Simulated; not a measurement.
# La2Se3V2O2, PBE: a self-consistent calculation at fixed positions

Program: an electronic-structure code (development build), plane waves with its own PAW datasets. The cell is a crystal's, with a point defect. It was generated, and needn't be a real material.

## Input

Lengths are in Å, energies in eV and positions fractional. Keys for the starting density, mixing and convergence are left out.

```yaml
crystal:
  lattice:
    - [-0.008243, 3.92251, -0.011628]
    - [5.949937, -1.973677, 0.000657]
    - [0.036092, 0.025187, -8.535483]
  atoms:
    - { symbol: La, position: [0.235539, 0.469667, 0.816947] }
    - { symbol: La, position: [0.803562, 0.542123, 0.187693] }
    - { symbol: Se, position: [0.034964, 0.108967, 0.189245] }
    - { symbol: Se, position: [0.61453, 0.282192, 0.546424] }
    - { symbol: Se, position: [0.352517, 0.705912, 0.466881] }
    - { symbol: V, position: [0.470108, 0.991548, 0.011408] }
    - { symbol: V, position: [0.99963, 0.98931, 0.505971] }
    - { symbol: O, position: [0.650101, 0.345939, 0.950505] }
    - { symbol: O, position: [0.341161, 0.680962, 0.056602] }
kpoints:
  mp_grid: { grid: [5, 3, 2], shift: [0.5, 0.0, 0.0] }
magnetization:
  spin_polarized: false
scf:
  occupations: { method: fermi_dirac, width: 0.1149 }
  lower_state_search: "off"
hamiltonian:
  pseudopotentials: { kind: paw }
  xc: pbe
basis:
  ecutwfc: 420
```

## Result

- Free energy: -35876.0580 eV per cell, -3986.2287 eV per atom (its zero depends on the PAW datasets)
- Energy extrapolated to zero smearing: -35875.7542 eV per cell
- Valence electrons: 108
- k-points at the start of the run: 16
- Spin: not polarised

Electrons near each atom are the smooth valence density's integral over a sphere (radii in Å: La 1.40, Se 1.40, V 1.40, O 0.95). The spheres may overlap, only waves up to 11 Å⁻¹ are summed, and the values aren't ionic charges.

| Atom | Electrons |
|---|---|
| La 1 | 8.23 |
| La 2 | 8.26 |
| Se 3 | 15.09 |
| Se 4 | 15.03 |
| Se 5 | 15.06 |
| V 6 | 12.20 |
| V 7 | 11.82 |
| O 8 | 5.69 |
| O 9 | 5.74 |

Long-wave Fourier components of the smooth valence density, as its integral over the cell times exp(-iG·r), in electrons:

| h k l | d, Å | Re | Im |
|---|---|---|---|
| 0 0 1 | 8.535 | -5.35 | -13.6 |
| 0 1 0 | 5.946 | 5.61 | -6.96 |
| 0 1 1 | 4.890 | 4.30 | -13.3 |
| 0 1 -1 | 4.867 | -4.94 | 7.41 |
| 0 0 2 | 4.268 | 33.1 | -13.3 |
| 1 -1 0 | 3.730 | -6.69 | 2.19 |
| 1 0 0 | 3.720 | -7.84 | -6.59 |
| 0 1 2 | 3.475 | -0.14 | -1.81 |
| 0 1 -2 | 3.459 | 18.5 | 15.8 |
| 1 -1 1 | 3.423 | -1.68 | -6.22 |
| 1 0 1 | 3.420 | -3.02 | -13.0 |
| 1 -1 -1 | 3.413 | -8.84 | 9.34 |
| 1 0 -1 | 3.401 | -1.81 | 10.7 |
| 0 2 0 | 2.973 | 2.03 | -9.75 |

This state isn't known to be the ground state.
